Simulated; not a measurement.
# La2Al8Co2, r2SCAN: a self-consistent calculation at fixed positions

Program: an electronic-structure code (development build), plane waves with its own PAW datasets. The cell is strained, with displaced atoms. It was generated, and needn't be a real material.

## Input

Lengths are in Å, energies in eV and positions fractional. Keys for the starting density, mixing and convergence are left out.

```yaml
crystal:
  lattice:
    - [7.747827, -0.08179, 0.000914]
    - [-0.043354, 4.245985, -0.02031]
    - [0.000834, -0.034942, 7.102678]
  atoms:
    - { symbol: La, position: [0.247787, 0.011553, 0.399975] }
    - { symbol: La, position: [0.74184, 0.991527, 0.604295] }
    - { symbol: Al, position: [0.993135, 0.993801, 0.999288] }
    - { symbol: Al, position: [0.50133, 0.016813, 0.001275] }
    - { symbol: Al, position: [0.253172, 0.507475, 0.024851] }
    - { symbol: Al, position: [0.745189, 0.490685, 0.980984] }
    - { symbol: Co, position: [0.257296, 0.000202, 0.812544] }
    - { symbol: Co, position: [0.743254, 0.992835, 0.184775] }
    - { symbol: Al, position: [0.067142, 0.505141, 0.707787] }
    - { symbol: Al, position: [0.444035, 0.503047, 0.712502] }
    - { symbol: Al, position: [0.561144, 0.494633, 0.284337] }
    - { symbol: Al, position: [0.94178, 0.511144, 0.288426] }
kpoints:
  mp_grid: { grid: [3, 4, 3], shift: [0.0, 0.5, 0.0] }
magnetization:
  spin_polarized: false
scf:
  occupations: { method: methfessel_paxton, width: 0.2146 }
  lower_state_search: "off"
hamiltonian:
  pseudopotentials: { kind: paw }
  xc: r2scan
basis:
  ecutwfc: 500
```

## Result

- Free energy: -27120.9171 eV per cell, -2260.0764 eV per atom (its zero depends on the PAW datasets)
- Energy extrapolated to zero smearing: -27120.9182 eV per cell
- Valence electrons: 80
- k-points at the start of the run: 18
- Spin: not polarised

Electrons near each atom are the smooth valence density's integral over a sphere (radii in Å: La 1.40, Al 1.40, Co 1.39). The spheres may overlap, only waves up to 11 Å⁻¹ are summed, and the values aren't ionic charges.

| Atom | Electrons |
|---|---|
| La 1 | 8.21 |
| La 2 | 8.20 |
| Al 3 | 2.17 |
| Al 4 | 2.30 |
| Al 5 | 2.15 |
| Al 6 | 2.21 |
| Co 7 | 16.89 |
| Co 8 | 16.95 |
| Al 9 | 2.02 |
| Al 10 | 2.07 |
| Al 11 | 2.09 |
| Al 12 | 2.02 |

Long-wave Fourier components of the smooth valence density, as the integral over the cell of the density times exp(-iG·r), in electrons:

| h k l | d, Å | Re | Im |
|---|---|---|---|
| 1 0 0 | 7.747 | -1.96 | 0.06 |
| 0 0 1 | 7.102 | 5.16 | 0.18 |
| 1 0 1 | 5.235 | 20.8 | 0.12 |
| 1 0 -1 | 5.235 | -21.8 | 0.91 |
| 0 1 0 | 4.245 | 36.4 | 0.53 |
| 2 0 0 | 3.873 | -36.5 | -0.76 |
| 1 -1 0 | 3.756 | -0.14 | -0.17 |
| 1 1 0 | 3.691 | -2.57 | 0.28 |
| 0 1 -1 | 3.659 | 3.10 | -0.03 |
| 0 1 1 | 3.628 | 3.53 | 0.49 |
| 0 0 2 | 3.551 | -15.9 | -0.56 |
| 2 0 1 | 3.401 | -5.26 | 0.42 |
| 2 0 -1 | 3.400 | -1.42 | 0.77 |
| 1 -1 1 | 3.332 | 17.6 | -0.61 |

This state isn't known to be the ground state. Spin polarisation was switched off, and a magnetic state may lie much lower.
